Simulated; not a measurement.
# Sb2H2, a composed functional: a self-consistent calculation at fixed positions

Program: an electronic-structure code (development build), plane waves with its own PAW datasets. The cell is a known structure type with other elements put in, at an estimated volume. It was generated, and needn't be a real material.

## Input

Lengths are in Å, energies in eV and positions fractional. Keys for the starting density, mixing and convergence are left out.

```yaml
crystal:
  lattice:
    - [3.694873, 0.0, 0.0]
    - [-1.847436, 3.199855, 0.0]
    - [0.0, 0.0, 4.89997]
  atoms:
    - { symbol: Sb, position: [0.3333, 0.6667, 0.25] }
    - { symbol: Sb, position: [0.6666, 0.3333, 0.75] }
    - { symbol: H, position: [0.0, 0.0, 0.0] }
    - { symbol: H, position: [0.0, 0.0, 0.5] }
kpoints:
  mp_grid: { grid: [4, 4, 2], shift: [0, 0, 0] }
magnetization:
  spin_polarized: false
scf:
  occupations: { method: fermi_dirac }
hamiltonian:
  pseudopotentials: { kind: paw }
  xc:
    exchange: pbe
    correlation: pbe
    exx: { coeff: 0.46, omega: 0.138 }
basis:
  ecutwfc: 420
```

## Result

The hybrid ran on the mesh above. Its free energy and density were then corrected to a 6×6×4 mesh, by adding the change that a PBE run showed between the two meshes.

- Free energy: -13012.6191 eV per cell, -3253.1548 eV per atom (its zero depends on the PAW datasets)
- Valence electrons: 32
- k-points at the start of the run: 14
- Spin: not polarised

Electrons near each atom are the smooth valence density's integral over a sphere (radii in Å: Sb 1.40, H 0.66). The spheres may overlap, only waves up to 11 Å⁻¹ are summed, and the values aren't ionic charges.

| Atom | Electrons |
|---|---|
| Sb 1 | 12.91 |
| Sb 2 | 12.91 |
| H 3 | 0.54 |
| H 4 | 0.54 |

Long-wave Fourier components of the smooth valence density, as its integral over the cell times exp(-iG·r), in electrons:

| h k l | d, Å | Re | Im |
|---|---|---|---|
| 0 1 0 | 3.200 | -7.87 | 0.00 |
| 1 0 0 | 3.200 | -7.88 | 0.00 |
| 1 -1 0 | 3.200 | -7.88 | 0.00 |
| 0 1 1 | 2.679 | 13.8 | 0.00 |
| 0 1 -1 | 2.679 | -13.8 | 0.00 |
| 1 0 1 | 2.679 | -13.8 | 0.00 |
| 1 0 -1 | 2.679 | 13.8 | 0.00 |
| 1 -1 1 | 2.679 | 13.8 | 0.00 |
| 1 -1 -1 | 2.679 | -13.8 | 0.00 |
| 0 0 2 | 2.450 | -13.6 | 0.00 |
| 0 1 2 | 1.945 | 6.40 | 0.00 |
| 0 1 -2 | 1.945 | 6.40 | 0.00 |
| 1 0 2 | 1.945 | 6.41 | 0.00 |
| 1 0 -2 | 1.945 | 6.41 | 0.00 |

This state isn't known to be the ground state.
